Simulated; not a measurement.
# Hf10Sn6, PBE: a self-consistent calculation at fixed positions

Program: an electronic-structure code (development build), plane waves with its own PAW datasets. The cell is a known structure type with other elements put in, at an estimated volume. It was generated, and needn't be a real material.

## Input

Lengths are in Å, energies in eV and positions fractional. Keys for the starting density, mixing and convergence are left out.

```yaml
crystal:
  lattice:
    - [4.182492, 7.244284, 0.0]
    - [-4.182492, 7.244284, 0.0]
    - [0.0, 0.0, 5.964333]
  atoms:
    - { symbol: Hf, position: [0.3333, 0.3334, 0.0] }
    - { symbol: Hf, position: [0.6666, 0.6667, 0.5] }
    - { symbol: Hf, position: [0.6667, 0.6666, 0.0] }
    - { symbol: Hf, position: [0.3334, 0.3333, 0.5] }
    - { symbol: Sn, position: [0.61, 0.39, 0.25] }
    - { symbol: Sn, position: [0.61, 0.0, 0.75] }
    - { symbol: Sn, position: [0.0, 0.61, 0.25] }
    - { symbol: Sn, position: [0.39, 0.61, 0.75] }
    - { symbol: Sn, position: [0.39, 0.0, 0.25] }
    - { symbol: Sn, position: [0.0, 0.39, 0.75] }
    - { symbol: Hf, position: [0.25, 0.75, 0.25] }
    - { symbol: Hf, position: [0.25, 0.0, 0.75] }
    - { symbol: Hf, position: [0.0, 0.25, 0.25] }
    - { symbol: Hf, position: [0.75, 0.25, 0.75] }
    - { symbol: Hf, position: [0.75, 0.0, 0.25] }
    - { symbol: Hf, position: [0.0, 0.75, 0.75] }
kpoints:
  mp_grid: { grid: [3, 3, 3], shift: [0.0, 0.0, 0.0] }
magnetization:
  spin_polarized: false
scf:
  occupations: { method: fermi_dirac, width: 0.0178 }
  lower_state_search: "off"
hamiltonian:
  pseudopotentials: { kind: paw }
  xc: pbe
basis:
  ecutwfc: 420
```

## Result

- Free energy: -193364.2898 eV per cell, -12085.2681 eV per atom (its zero depends on the PAW datasets)
- Energy extrapolated to zero smearing: -193364.2771 eV per cell
- Valence electrons: 344
- k-points at the start of the run: 10
- Spin: not polarised

Electrons near each atom are the smooth valence density's integral over a sphere (radii in Å: Hf 1.40, Sn 1.40). The spheres may overlap, only waves up to 11 Å⁻¹ are summed, and the values aren't ionic charges.

| Atom | Electrons |
|---|---|
| Hf 1 | 24.03 |
| Hf 2 | 24.03 |
| Hf 3 | 24.03 |
| Hf 4 | 24.03 |
| Sn 5 | 12.56 |
| Sn 6 | 12.56 |
| Sn 7 | 12.56 |
| Sn 8 | 12.56 |
| Sn 9 | 12.56 |
| Sn 10 | 12.56 |
| Hf 11 | 23.81 |
| Hf 12 | 23.81 |
| Hf 13 | 23.81 |
| Hf 14 | 23.81 |
| Hf 15 | 23.81 |
| Hf 16 | 23.81 |

Long-wave Fourier components of the smooth valence density, as its integral over the cell times exp(-iG·r), in electrons:

| h k l | d, Å | Re | Im |
|---|---|---|---|
| 0 1 0 | 7.244 | -13.7 | 0.00 |
| 1 0 0 | 7.244 | -13.7 | 0.00 |
| 1 1 0 | 7.244 | -13.6 | 0.00 |
| 0 1 1 | 4.604 | -0.02 | 0.00 |
| 0 1 -1 | 4.604 | -0.02 | 0.00 |
| 1 0 1 | 4.604 | 0.02 | 0.00 |
| 1 0 -1 | 4.604 | 0.02 | 0.00 |
| 1 -1 0 | 4.183 | 13.7 | 0.00 |
| 1 2 0 | 4.183 | 13.7 | 0.00 |
| 2 1 0 | 4.183 | 13.7 | 0.00 |
| 0 2 0 | 3.622 | -51.6 | 0.00 |
| 2 0 0 | 3.622 | -51.6 | 0.00 |
| 2 2 0 | 3.622 | -51.7 | 0.00 |
| 1 -1 1 | 3.424 | 34.0 | 0.00 |

This state isn't known to be the ground state.
